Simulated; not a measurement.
# ErBRh3, PBE: a self-consistent calculation at fixed positions

Program: an electronic-structure code (development build), plane waves with its own PAW datasets. The cell is strained, with displaced atoms. It was generated, and needn't be a real material.

## Input

Lengths are in Å, energies in eV and positions fractional. Keys for the starting density, mixing and convergence are left out.

```yaml
crystal:
  lattice:
    - [4.187443, -0.074441, 0.006329]
    - [-0.074441, 4.138764, 0.045035]
    - [0.006329, 0.045035, 4.040728]
  atoms:
    - { symbol: Er, position: [0.019189, 0.005814, 0.985139], spin: 3.0 }
    - { symbol: B, position: [0.511215, 0.466462, 0.534322] }
    - { symbol: Rh, position: [0.027298, 0.524493, 0.470823], spin: 1.0 }
    - { symbol: Rh, position: [0.477732, 0.98814, 0.481552], spin: 1.0 }
    - { symbol: Rh, position: [0.465554, 0.481458, 0.029003], spin: 1.0 }
kpoints:
  mp_grid: { grid: [4, 4, 5], shift: [0.5, 0.0, 0.5] }
magnetization:
  spin_polarized: true
  magnetic_field: 5.96
scf:
  occupations: { method: fermi_dirac, width: 0.0697 }
hamiltonian:
  pseudopotentials: { kind: paw }
  xc: pbe
basis:
  ecutwfc: 420
```

## Result

- Free energy: -31454.4751 eV per cell, -6290.8950 eV per atom (its zero depends on the PAW datasets)
- Energy extrapolated to zero smearing: -31454.4352 eV per cell
- Valence electrons: 76
- k-points at the start of the run: 40
- Spin: collinear
- Total spin moment of the cell: about 3.0 μB

Electrons near each atom are the smooth valence density's integral over a sphere (radii in Å: Er 1.40, B 1.15, Rh 1.40). The spheres may overlap, only waves up to 11 Å⁻¹ are summed, and the values aren't ionic charges. The spin moments are the program's own, from other spheres that don't overlap.

| Atom | Electrons | Spin moment, μB |
|---|---|---|
| Er 1 | 20.14 | 2.78 |
| B 2 | 3.56 | 0.00 |
| Rh 3 | 16.59 | 0.06 |
| Rh 4 | 16.61 | 0.06 |
| Rh 5 | 16.69 | 0.06 |

Long-wave Fourier components of the smooth valence density, as its integral over the cell times exp(-iG·r), in electrons:

| h k l | d, Å | Re | Im |
|---|---|---|---|
| 1 0 0 | 4.185 | 2.14 | -8.94 |
| 0 1 0 | 4.136 | 2.27 | 0.42 |
| 0 0 1 | 4.040 | 2.11 | -4.25 |
| 1 -1 0 | 2.996 | 4.94 | -1.07 |
| 0 1 1 | 2.922 | 5.19 | -0.19 |
| 1 0 1 | 2.912 | 4.60 | 1.39 |
| 1 0 -1 | 2.901 | 6.12 | -2.97 |
| 1 1 0 | 2.891 | 4.98 | 2.50 |
| 0 1 -1 | 2.859 | 4.59 | -7.26 |
| 1 -1 -1 | 2.422 | 36.5 | -1.85 |
| 1 -1 1 | 2.391 | 36.5 | 2.77 |
| 1 1 1 | 2.371 | 35.7 | 2.07 |
| 1 1 -1 | 2.331 | 33.2 | -2.39 |
| 2 0 0 | 2.093 | 30.9 | -0.12 |

This state isn't known to be the ground state. An open f shell has many self-consistent states, and a run often ends in a higher one.
